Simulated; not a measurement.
# B4Tb2, PBE: a self-consistent calculation at fixed positions

Program: an electronic-structure code (development build), plane waves with its own PAW datasets. The cell matches entry 1510844 of the Crystallography Open Database, at 1.014 times its volume per atom.

## Input

Lengths are in Å, energies in eV and positions fractional. Keys for the starting density, mixing and convergence are left out.

```yaml
crystal:
  lattice:
    - [3.31154989, 0.0, 0.0]
    - [-1.65577494, 2.86788679, 0.0]
    - [0.0, 0.0, 7.81358201]
  atoms:
    - { symbol: B, position: [0.3333, 0.6667, 0.25] }
    - { symbol: B, position: [0.3333, 0.6667, 0.75] }
    - { symbol: B, position: [0.6666, 0.3333, 0.25] }
    - { symbol: B, position: [0.6666, 0.3333, 0.75] }
    - { symbol: Tb, position: [0.0, 0.0, 0.0] }
    - { symbol: Tb, position: [0.0, 0.0, 0.5] }
kpoints:
  mp_grid: { grid: [6, 6, 3], shift: [0.0, 0.0, 0.0] }
magnetization:
  spin_polarized: true
scf:
  occupations: { method: fermi_dirac }
hamiltonian:
  pseudopotentials: { kind: paw }
  xc: pbe
basis:
  ecutwfc: 420
```

## Result

- Free energy: -20514.5461 eV per cell, -3419.0910 eV per atom (its zero depends on the PAW datasets)
- Energy extrapolated to zero smearing: -20514.4067 eV per cell
- Valence electrons: 50
- k-points at the start of the run: 26
- Spin: collinear
- Total spin moment of the cell: about 12.4 μB

Electrons near each atom are the smooth valence density's integral over a sphere (radii in Å: B 1.15, Tb 1.40). The spheres may overlap, only waves up to 11 Å⁻¹ are summed, and the values aren't ionic charges. The spin moments are the program's own, from other spheres that don't overlap.

| Atom | Electrons | Spin moment, μB |
|---|---|---|
| B 1 | 2.91 | 0.00 |
| B 2 | 2.91 | 0.00 |
| B 3 | 2.91 | 0.00 |
| B 4 | 2.91 | 0.00 |
| Tb 5 | 16.92 | 6.07 |
| Tb 6 | 16.92 | 6.07 |

Long-wave Fourier components of the smooth valence density, as its integral over the cell times exp(-iG·r), in electrons:

| h k l | d, Å | Re | Im |
|---|---|---|---|
| 0 0 2 | 3.907 | 19.7 | 0.00 |
| 0 1 0 | 2.868 | 19.5 | 0.00 |
| 1 0 0 | 2.868 | 19.5 | 0.00 |
| 1 -1 0 | 2.868 | 19.5 | 0.00 |
| 0 1 2 | 2.312 | 19.6 | 0.00 |
| 0 1 -2 | 2.312 | 19.6 | 0.00 |
| 1 0 2 | 2.312 | 19.6 | 0.00 |
| 1 0 -2 | 2.312 | 19.6 | 0.00 |
| 1 -1 2 | 2.312 | 19.6 | 0.00 |
| 1 -1 -2 | 2.312 | 19.6 | 0.00 |
| 0 0 4 | 1.953 | 16.1 | 0.00 |
| 1 1 0 | 1.656 | 11.6 | 0.00 |
| 1 -2 0 | 1.656 | 11.6 | 0.00 |
| 2 -1 0 | 1.656 | 11.6 | 0.00 |

This state isn't known to be the ground state. An open f shell has many self-consistent states, and a run often ends in a higher one.
